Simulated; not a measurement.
# Zn2V4O8, BLYP +U: a self-consistent calculation at fixed positions

Program: an electronic-structure code (development build), plane waves with its own PAW datasets. The cell is a known structure type with other elements put in, at an estimated volume. It was generated, and needn't be a real material.

## Input

Lengths are in Å, energies in eV and positions fractional. Keys for the starting density, mixing and convergence are left out.

```yaml
crystal:
  lattice:
    - [0.0, 4.13600821, 4.13600821]
    - [4.13600821, 0.0, 4.13600821]
    - [4.13600821, 4.13600821, 0.0]
  atoms:
    - { symbol: Zn, position: [0.0, 0.0, 0.0] }
    - { symbol: Zn, position: [0.25, 0.25, 0.25] }
    - { symbol: V, position: [0.625, 0.625, 0.625] }
    - { symbol: V, position: [0.125, 0.625, 0.625] }
    - { symbol: V, position: [0.625, 0.625, 0.125] }
    - { symbol: V, position: [0.625, 0.125, 0.625] }
    - { symbol: O, position: [0.394, 0.394, 0.394] }
    - { symbol: O, position: [0.432, 0.856, 0.856] }
    - { symbol: O, position: [0.394, 0.394, 0.818] }
    - { symbol: O, position: [0.856, 0.432, 0.856] }
    - { symbol: O, position: [0.818, 0.394, 0.394] }
    - { symbol: O, position: [0.856, 0.856, 0.856] }
    - { symbol: O, position: [0.394, 0.818, 0.394] }
    - { symbol: O, position: [0.856, 0.856, 0.432] }
kpoints:
  mp_grid: { grid: [4, 4, 4], shift: [0.0, 0.0, 0.0] }
magnetization:
  spin_polarized: false
scf:
  occupations: { method: fermi_dirac }
  lower_state_search: "off"
hamiltonian:
  pseudopotentials: { kind: paw }
  xc: blyp
  hubbard:
    projectors: all-electron-ortho-atomic
    sites: [{ species: V, l: d, u_eff: 6.28 }]
basis:
  ecutwfc: 420
```

## Result

- Free energy: -22872.2913 eV per cell, -1633.7351 eV per atom (its zero depends on the PAW datasets)
- Energy extrapolated to zero smearing: -22872.2904 eV per cell
- Valence electrons: 124
- k-points at the start of the run: 8
- Spin: not polarised

Electrons near each atom are the smooth valence density's integral over a sphere (radii in Å: Zn 1.40, V 1.40, O 0.95). The spheres may overlap, only waves up to 11 Å⁻¹ are summed, and the values aren't ionic charges.

| Atom | Electrons |
|---|---|
| Zn 1 | 11.44 |
| Zn 2 | 11.44 |
| V 3 | 13.53 |
| V 4 | 13.53 |
| V 5 | 13.53 |
| V 6 | 13.53 |
| O 7 | 5.89 |
| O 8 | 5.89 |
| O 9 | 5.89 |
| O 10 | 5.89 |
| O 11 | 5.89 |
| O 12 | 5.89 |
| O 13 | 5.89 |
| O 14 | 5.89 |

Eigenvalues of the Hubbard occupation matrices (for one spin):

- V 3 3d: 0.09 0.09 0.24 0.24 0.98
- V 4 3d: 0.09 0.09 0.24 0.24 0.98
- V 5 3d: 0.09 0.09 0.24 0.24 0.98
- V 6 3d: 0.09 0.09 0.24 0.24 0.98

Long-wave Fourier components of the smooth valence density, as its integral over the cell times exp(-iG·r), in electrons:

| h k l | d, Å | Re | Im |
|---|---|---|---|
| 0 0 1 | 4.776 | -10.2 | 10.2 |
| 0 1 0 | 4.776 | -10.2 | 10.2 |
| 1 0 0 | 4.776 | -10.2 | 10.2 |
| 1 1 1 | 4.776 | -10.2 | -10.2 |
| 0 1 -1 | 2.925 | 19.0 | 0.00 |
| 1 0 -1 | 2.925 | 19.0 | 0.00 |
| 1 1 2 | 2.925 | 19.0 | 0.00 |
| 1 2 1 | 2.925 | 19.0 | 0.00 |
| 1 -1 0 | 2.925 | 19.0 | 0.00 |
| 2 1 1 | 2.925 | 19.0 | 0.00 |
| 0 1 2 | 2.494 | 16.1 | 16.1 |
| 0 2 1 | 2.494 | 16.1 | 16.1 |
| 1 0 2 | 2.494 | 16.1 | 16.1 |
| 1 2 2 | 2.494 | 16.1 | -16.1 |

A later search on this cell and these settings reached a lower state, so the state above isn't the ground state.
